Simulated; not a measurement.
# MgC2O6, r2SCAN: a self-consistent calculation at fixed positions

Program: an electronic-structure code (development build), plane waves with its own PAW datasets. The cell is a crystal's, with a point defect. It was generated, and needn't be a real material.

## Input

Lengths are in Å, energies in eV and positions fractional. Keys for the starting density, mixing and convergence are left out.

```yaml
crystal:
  lattice:
    - [4.880692, -0.089607, -0.035237]
    - [-2.517948, 4.367429, -0.018848]
    - [-2.505475, 1.438759, 5.707318]
  atoms:
    - { symbol: Mg, position: [0.485838, 0.510709, 0.499181] }
    - { symbol: C, position: [0.263256, 0.763223, 0.728948] }
    - { symbol: C, position: [0.749982, 0.242986, 0.279226] }
    - { symbol: O, position: [0.453071, 0.66923, 0.72346] }
    - { symbol: O, position: [0.338818, 0.045149, 0.717431] }
    - { symbol: O, position: [0.945981, 0.56253, 0.727823] }
    - { symbol: O, position: [0.678777, 0.453755, 0.281409] }
    - { symbol: O, position: [0.047496, 0.310395, 0.285141] }
    - { symbol: O, position: [0.57622, 0.959148, 0.280198] }
kpoints:
  mp_grid: { grid: [5, 4, 3], shift: [0.5, 0.0, 0.0] }
magnetization:
  spin_polarized: false
scf:
  occupations: { method: fermi_dirac, width: 0.0318 }
  lower_state_search: "off"
hamiltonian:
  pseudopotentials: { kind: paw }
  xc: r2scan
total_charge: 2
basis:
  ecutwfc: 500
```

## Result

- Free energy: -5836.3979 eV per cell, -648.4887 eV per atom (its zero depends on the PAW datasets)
- Energy extrapolated to zero smearing: -5836.3976 eV per cell
- Valence electrons: 52
- k-points at the start of the run: 31
- Spin: not polarised

Electrons near each atom are the smooth valence density's integral over a sphere (radii in Å: Mg 1.40, C 1.06, O 0.95). The spheres may overlap, only waves up to 11 Å⁻¹ are summed, and the values aren't ionic charges.

| Atom | Electrons |
|---|---|
| Mg 1 | 9.44 |
| C 2 | 5.89 |
| C 3 | 6.03 |
| O 4 | 5.80 |
| O 5 | 5.76 |
| O 6 | 5.60 |
| O 7 | 5.72 |
| O 8 | 5.70 |
| O 9 | 5.80 |

Long-wave Fourier components of the smooth valence density, as its integral over the cell times exp(-iG·r), in electrons:

| h k l | d, Å | Re | Im |
|---|---|---|---|
| 0 0 1 | 5.701 | -15.5 | 0.08 |
| 0 1 0 | 4.205 | -11.7 | 0.61 |
| 1 -1 -1 | 4.189 | -12.4 | -0.61 |
| 1 0 0 | 4.044 | -12.6 | 0.64 |
| 1 -1 0 | 3.846 | -4.35 | 1.44 |
| 0 1 1 | 3.830 | -5.94 | -0.41 |
| 1 0 -1 | 3.789 | -5.11 | 1.44 |
| 0 1 -1 | 3.065 | 19.8 | 0.23 |
| 1 -1 -2 | 3.044 | 19.1 | 1.12 |
| 1 0 1 | 2.959 | 19.5 | -0.44 |
| 0 0 2 | 2.850 | -19.6 | 0.99 |
| 1 0 -2 | 2.675 | 1.00 | -2.28 |
| 1 -1 1 | 2.675 | 0.24 | -1.74 |
| 0 1 2 | 2.660 | 0.17 | -0.51 |

This state isn't known to be the ground state.
